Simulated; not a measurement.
# Cu2Ce2Sn2, r2SCAN: a self-consistent calculation at fixed positions

Program: an electronic-structure code (development build), plane waves with its own PAW datasets. The cell matches entry 1528232 of the Crystallography Open Database, at 0.972 times its volume per atom.

## Input

Lengths are in Å, energies in eV and positions fractional. Keys for the starting density, mixing and convergence are left out.

```yaml
crystal:
  lattice:
    - [2.269555, 3.93098, 0.0]
    - [-2.269555, 3.93098, 0.0]
    - [0.0, 0.0, 7.789678]
  atoms:
    - { symbol: Cu, position: [0.3333, 0.3334, 0.25] }
    - { symbol: Cu, position: [0.6666, 0.6667, 0.75] }
    - { symbol: Ce, position: [0.0, 0.0, 0.0] }
    - { symbol: Ce, position: [0.0, 0.0, 0.5] }
    - { symbol: Sn, position: [0.3333, 0.3334, 0.75] }
    - { symbol: Sn, position: [0.6666, 0.6667, 0.25] }
kpoints:
  mp_grid: { grid: [5, 5, 3], shift: [0.0, 0.0, 0.0] }
magnetization:
  spin_polarized: false
scf:
  occupations: { method: fermi_dirac, width: 0.0884 }
  lower_state_search: standard
hamiltonian:
  pseudopotentials: { kind: paw }
  xc: r2scan
basis:
  ecutwfc: 500
```

## Result

- Free energy: -38522.1371 eV per cell, -6420.3562 eV per atom (its zero depends on the PAW datasets)
- Energy extrapolated to zero smearing: -38521.9486 eV per cell
- Valence electrons: 90
- k-points at the start of the run: 18
- Spin: not polarised

Electrons near each atom are the smooth valence density's integral over a sphere (radii in Å: Cu 1.40, Ce 1.40, Sn 1.40). The spheres may overlap, only waves up to 11 Å⁻¹ are summed, and the values aren't ionic charges.

| Atom | Electrons |
|---|---|
| Cu 1 | 18.55 |
| Cu 2 | 18.55 |
| Ce 3 | 9.26 |
| Ce 4 | 9.26 |
| Sn 5 | 12.52 |
| Sn 6 | 12.52 |

Long-wave Fourier components of the smooth valence density, as its integral over the cell times exp(-iG·r), in electrons:

| h k l | d, Å | Re | Im |
|---|---|---|---|
| 0 1 0 | 3.931 | -13.1 | 0.01 |
| 1 0 0 | 3.931 | -13.1 | -0.01 |
| 1 1 0 | 3.931 | -13.1 | 0.00 |
| 0 0 2 | 3.895 | -39.1 | 0.00 |
| 0 1 1 | 3.509 | -10.8 | 0.00 |
| 0 1 -1 | 3.509 | 10.8 | 0.00 |
| 1 0 1 | 3.509 | -10.8 | 0.00 |
| 1 0 -1 | 3.509 | 10.8 | 0.00 |
| 1 1 1 | 3.509 | 10.8 | 0.00 |
| 1 1 -1 | 3.509 | -10.8 | 0.00 |
| 0 1 2 | 2.767 | 29.3 | -0.01 |
| 0 1 -2 | 2.767 | 29.3 | -0.01 |
| 1 0 2 | 2.767 | 29.3 | 0.01 |
| 1 0 -2 | 2.767 | 29.3 | 0.01 |

This state isn't known to be the ground state.
